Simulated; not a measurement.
# COH3, PBE: a self-consistent calculation at fixed positions

Program: an electronic-structure code (development build), plane waves with its own PAW datasets. The system is an isolated atom, molecule or cluster in a periodic box.

## Input

Lengths are in Å, energies in eV and positions fractional. Keys for the starting density, mixing and convergence are left out.

```yaml
crystal:
  lattice:
    - [9.584884, 0.0, 0.0]
    - [0.0, 9.150008, 0.0]
    - [0.0, 0.0, 9.109643]
  atoms:
    - { symbol: C, position: [0.503037227, 0.504596346, 0.52549009] }
    - { symbol: O, position: [0.572159238, 0.460454338, 0.40492692], spin: 1.0 }
    - { symbol: H, position: [0.579541971, 0.557609494, 0.59507308] }
    - { symbol: H, position: [0.460777055, 0.421486854, 0.591325554] }
    - { symbol: H, position: [0.420458029, 0.578513146, 0.505662122] }
kpoints:
  mp_grid: { grid: [1, 1, 1], shift: [0.0, 0.0, 0.0] }
magnetization:
  spin_polarized: true
scf:
  occupations: { method: gaussian, width: 0.0444 }
hamiltonian:
  pseudopotentials: { kind: paw }
  xc: pbe
basis:
  ecutwfc: 420
```

## Result

- Free energy: -863.5044 eV per cell, -172.7009 eV per atom (its zero depends on the PAW datasets)
- Energy extrapolated to zero smearing: -863.5044 eV per cell
- Valence electrons: 13
- k-points at the start of the run: 1
- Spin: collinear
- Total spin moment of the cell: about 1.0 μB

Electrons near each atom are the smooth valence density's integral over a sphere (radii in Å: C 1.06, O 0.95, H 0.66). The spheres may overlap, only waves up to 11 Å⁻¹ are summed, and the values aren't ionic charges. The spin moments are the program's own, from other spheres that don't overlap.

| Atom | Electrons | Spin moment, μB |
|---|---|---|
| C 1 | 5.06 | 0.00 |
| O 2 | 5.63 | 0.49 |
| H 3 | 0.85 | 0.06 |
| H 4 | 0.93 | 0.02 |
| H 5 | 0.93 | 0.01 |

Long-wave Fourier components of the smooth valence density, as its integral over the cell times exp(-iG·r), in electrons:

| h k l | d, Å | Re | Im |
|---|---|---|---|
| 1 0 0 | 9.585 | -11.6 | 2.48 |
| 0 1 0 | 9.150 | -11.9 | -1.05 |
| 0 0 1 | 9.110 | -11.0 | -1.77 |
| 1 1 0 | 6.618 | 11.3 | -1.40 |
| 1 -1 0 | 6.618 | 10.0 | -3.26 |
| 1 0 1 | 6.603 | 11.2 | -0.44 |
| 1 0 -1 | 6.603 | 8.47 | -3.34 |
| 0 1 1 | 6.456 | 9.32 | 2.45 |
| 0 1 -1 | 6.456 | 10.8 | -0.93 |
| 1 1 1 | 5.354 | -10.2 | -0.74 |
| 1 1 -1 | 5.354 | -8.95 | 2.96 |
| 1 -1 1 | 5.354 | -10.4 | 1.52 |
| 1 -1 -1 | 5.354 | -6.62 | 3.39 |
| 2 0 0 | 4.792 | 8.10 | -3.97 |

This state isn't known to be the ground state.
